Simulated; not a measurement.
# Sr2Cu2O4, r2SCAN +U: a self-consistent calculation at fixed positions

Program: an electronic-structure code (development build), plane waves with its own PAW datasets. The cell matches entry 2002258 of the Crystallography Open Database, at 1.019 times its volume per atom.

## Input

Lengths are in Å, energies in eV and positions fractional. Keys for the starting density, mixing and convergence are left out.

```yaml
crystal:
  lattice:
    - [1.79382695, 8.21487202, 0.0]
    - [1.79382695, -8.21487202, 0.0]
    - [0.0, 0.0, -3.94591611]
  atoms:
    - { symbol: Sr, position: [0.3314, 0.6686, 0.75] }
    - { symbol: Sr, position: [0.6686, 0.3314, 0.25] }
    - { symbol: Cu, position: [0.061, 0.939, 0.75], spin: 1.0 }
    - { symbol: Cu, position: [0.939, 0.061, 0.25], spin: 1.0 }
    - { symbol: O, position: [0.945, 0.055, 0.75] }
    - { symbol: O, position: [0.055, 0.945, 0.25] }
    - { symbol: O, position: [0.178, 0.822, 0.75] }
    - { symbol: O, position: [0.822, 0.178, 0.25] }
kpoints:
  mp_grid: { grid: [5, 5, 5], shift: [0.5, 0.5, 0.0] }
magnetization:
  spin_polarized: true
scf:
  occupations: { method: fermi_dirac }
hamiltonian:
  pseudopotentials: { kind: paw }
  xc: r2scan
  hubbard:
    projectors: all-electron-ortho-atomic
    sites: [{ species: Cu, l: d, u_eff: 3.73 }]
basis:
  ecutwfc: 500
```

## Result

- Free energy: -22650.4954 eV per cell, -2831.3119 eV per atom (its zero depends on the PAW datasets)
- Energy extrapolated to zero smearing: -22650.4873 eV per cell
- Valence electrons: 82
- k-points at the start of the run: 27
- Spin: collinear
- Total spin moment of the cell: about 2.0 μB

Electrons near each atom are the smooth valence density's integral over a sphere (radii in Å: Sr 1.40, Cu 1.40, O 0.95). The spheres may overlap, only waves up to 11 Å⁻¹ are summed, and the values aren't ionic charges. The spin moments are the program's own, from other spheres that don't overlap.

| Atom | Electrons | Spin moment, μB |
|---|---|---|
| Sr 1 | 8.11 | 0.00 |
| Sr 2 | 8.11 | 0.00 |
| Cu 3 | 19.10 | 0.66 |
| Cu 4 | 19.10 | 0.66 |
| O 5 | 5.73 | 0.22 |
| O 6 | 5.73 | 0.22 |
| O 7 | 5.68 | 0.08 |
| O 8 | 5.68 | 0.08 |

Long-wave Fourier components of the smooth valence density, as its integral over the cell times exp(-iG·r), in electrons:

| h k l | d, Å | Re | Im |
|---|---|---|---|
| 1 -1 0 | 8.215 | 18.8 | 0.00 |
| 2 -2 0 | 4.107 | -5.11 | 0.00 |
| 1 -1 1 | 3.557 | 13.4 | 0.00 |
| 1 -1 -1 | 3.557 | -13.4 | 0.00 |
| 0 1 0 | 3.505 | 36.7 | 0.00 |
| 1 0 0 | 3.505 | 36.7 | 0.00 |
| 1 -2 0 | 3.001 | 16.7 | 0.00 |
| 2 -1 0 | 3.001 | 16.7 | 0.00 |
| 2 -2 1 | 2.846 | 18.6 | 0.00 |
| 2 -2 -1 | 2.846 | -18.6 | 0.00 |
| 3 -3 0 | 2.738 | -6.37 | 0.00 |
| 0 1 1 | 2.620 | -21.6 | 0.00 |
| 0 1 -1 | 2.620 | 21.6 | 0.00 |
| 1 0 1 | 2.620 | 21.6 | 0.00 |

This state isn't known to be the ground state.
